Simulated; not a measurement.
# SrAs4Rh6, PBEsol: a self-consistent calculation at fixed positions

Program: an electronic-structure code (development build), plane waves with its own PAW datasets. The cell is disordered. It was generated, and needn't be a real material.

## Input

Lengths are in Å, energies in eV and positions fractional. Keys for the starting density, mixing and convergence are left out.

```yaml
crystal:
  lattice:
    - [5.775056, -0.128059, 0.61806]
    - [-0.169674, 5.601266, 0.7399]
    - [-1.019247, -0.061825, 5.643326]
  atoms:
    - { symbol: Sr, position: [0.1054, 0.652813, 0.09289] }
    - { symbol: As, position: [0.664551, 0.416077, 0.467201] }
    - { symbol: As, position: [0.780008, 0.360457, 0.869223] }
    - { symbol: As, position: [0.410288, 0.884779, 0.719564] }
    - { symbol: Rh, position: [0.924942, 0.094209, 0.222271] }
    - { symbol: Rh, position: [0.367654, 0.443938, 0.753372] }
    - { symbol: Rh, position: [0.604477, 0.656975, 0.077858] }
    - { symbol: As, position: [0.292278, 0.26279, 0.384601] }
    - { symbol: Rh, position: [0.046077, 0.103204, 0.706586] }
    - { symbol: Rh, position: [0.997491, 0.673416, 0.582233] }
    - { symbol: Rh, position: [0.487791, 0.096626, 0.076486] }
kpoints:
  mp_grid: { grid: [3, 3, 3], shift: [0.0, 0.5, 0.0] }
magnetization:
  spin_polarized: false
scf:
  occupations: { method: fermi_dirac, width: 0.0593 }
  lower_state_search: "off"
hamiltonian:
  pseudopotentials: { kind: paw }
  xc: pbesol
basis:
  ecutwfc: 420
```

## Result

- Free energy: -60775.3997 eV per cell, -5525.0363 eV per atom (its zero depends on the PAW datasets)
- Energy extrapolated to zero smearing: -60775.3449 eV per cell
- Valence electrons: 172
- k-points at the start of the run: 14
- Spin: not polarised

Electrons near each atom are the smooth valence density's integral over a sphere (radii in Å: Sr 1.40, As 1.40, Rh 1.40). The spheres may overlap, only waves up to 11 Å⁻¹ are summed, and the values aren't ionic charges.

| Atom | Electrons |
|---|---|
| Sr 1 | 8.36 |
| As 2 | 14.45 |
| As 3 | 14.66 |
| As 4 | 14.26 |
| Rh 5 | 16.24 |
| Rh 6 | 16.66 |
| Rh 7 | 16.44 |
| As 8 | 14.50 |
| Rh 9 | 16.37 |
| Rh 10 | 16.32 |
| Rh 11 | 16.41 |

Long-wave Fourier components of the smooth valence density, as its integral over the cell times exp(-iG·r), in electrons:

| h k l | d, Å | Re | Im |
|---|---|---|---|
| 1 0 0 | 5.792 | -6.96 | -0.59 |
| 0 0 1 | 5.678 | 2.47 | 14.8 |
| 0 1 0 | 5.607 | -8.01 | -19.9 |
| 0 1 1 | 4.256 | 1.74 | -4.75 |
| 1 0 -1 | 4.199 | -30.7 | 10.8 |
| 1 -1 0 | 4.089 | 10.3 | -13.2 |
| 1 1 0 | 3.971 | 10.7 | -10.7 |
| 1 0 1 | 3.924 | -5.32 | 13.5 |
| 0 1 -1 | 3.768 | 14.0 | 13.9 |
| 1 -1 -1 | 3.555 | -14.6 | 23.8 |
| 1 1 1 | 3.316 | 8.65 | 0.14 |
| 1 1 -1 | 3.196 | -9.83 | -16.5 |
| 1 -1 1 | 3.123 | -9.40 | 3.18 |
| 2 0 0 | 2.896 | 20.3 | 9.37 |

This state isn't known to be the ground state.
